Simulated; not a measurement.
# La3Mg3Tl3, PBE: a self-consistent calculation at fixed positions

Program: an electronic-structure code (development build), plane waves with its own PAW datasets. The cell is strained, with displaced atoms. It was generated, and needn't be a real material.

## Input

Lengths are in Å, energies in eV and positions fractional. Keys for the starting density, mixing and convergence are left out.

```yaml
crystal:
  lattice:
    - [8.120404, 0.033092, -0.040591]
    - [-4.031544, 6.676288, 0.028866]
    - [-0.024825, 0.006053, 4.877874]
  atoms:
    - { symbol: La, position: [0.434943, 0.013488, 0.005319] }
    - { symbol: La, position: [0.581968, 0.57277, 0.000813] }
    - { symbol: La, position: [0.999762, 0.428732, 0.013878] }
    - { symbol: Mg, position: [0.765451, 0.009259, 0.494789] }
    - { symbol: Mg, position: [0.245845, 0.25014, 0.490104] }
    - { symbol: Mg, position: [0.997016, 0.743221, 0.521373] }
    - { symbol: Tl, position: [0.992418, 0.988652, 0.988823] }
    - { symbol: Tl, position: [0.665112, 0.331248, 0.500653] }
    - { symbol: Tl, position: [0.335876, 0.66582, 0.485028] }
kpoints:
  mp_grid: { grid: [3, 3, 4], shift: [0.5, 0.5, 0.0] }
magnetization:
  spin_polarized: false
scf:
  occupations: { method: fermi_dirac }
  lower_state_search: "off"
hamiltonian:
  pseudopotentials: { kind: paw }
  xc: pbe
basis:
  ecutwfc: 420
```

## Result

- Free energy: -58857.3850 eV per cell, -6539.7094 eV per atom (its zero depends on the PAW datasets)
- Energy extrapolated to zero smearing: -58857.3233 eV per cell
- Valence electrons: 102
- k-points at the start of the run: 19
- Spin: not polarised

Electrons near each atom are the smooth valence density's integral over a sphere (radii in Å: La 1.40, Mg 1.40, Tl 1.40). The spheres may overlap, only waves up to 11 Å⁻¹ are summed, and the values aren't ionic charges.

| Atom | Electrons |
|---|---|
| La 1 | 8.16 |
| La 2 | 8.16 |
| La 3 | 8.16 |
| Mg 4 | 8.84 |
| Mg 5 | 8.85 |
| Mg 6 | 8.86 |
| Tl 7 | 11.40 |
| Tl 8 | 11.47 |
| Tl 9 | 11.42 |

Long-wave Fourier components of the smooth valence density, as its integral over the cell times exp(-iG·r), in electrons:

| h k l | d, Å | Re | Im |
|---|---|---|---|
| 1 0 0 | 6.968 | 3.01 | 1.57 |
| 1 -1 0 | 6.917 | 2.50 | -0.77 |
| 0 1 0 | 6.693 | 1.70 | -0.49 |
| 0 0 1 | 4.878 | -14.0 | -0.78 |
| 2 -1 0 | 4.060 | 13.0 | -4.42 |
| 1 0 -1 | 4.010 | 5.67 | -0.94 |
| 1 -1 -1 | 4.005 | 2.84 | -2.27 |
| 1 0 1 | 3.982 | 3.42 | 2.57 |
| 1 -1 1 | 3.968 | 7.30 | -0.07 |
| 0 1 1 | 3.947 | 4.34 | 1.85 |
| 0 1 -1 | 3.937 | 6.50 | -0.18 |
| 1 1 0 | 3.924 | 11.9 | 7.52 |
| 1 -2 0 | 3.897 | 11.7 | 5.24 |
| 2 0 0 | 3.484 | 3.75 | 1.53 |

This state isn't known to be the ground state.
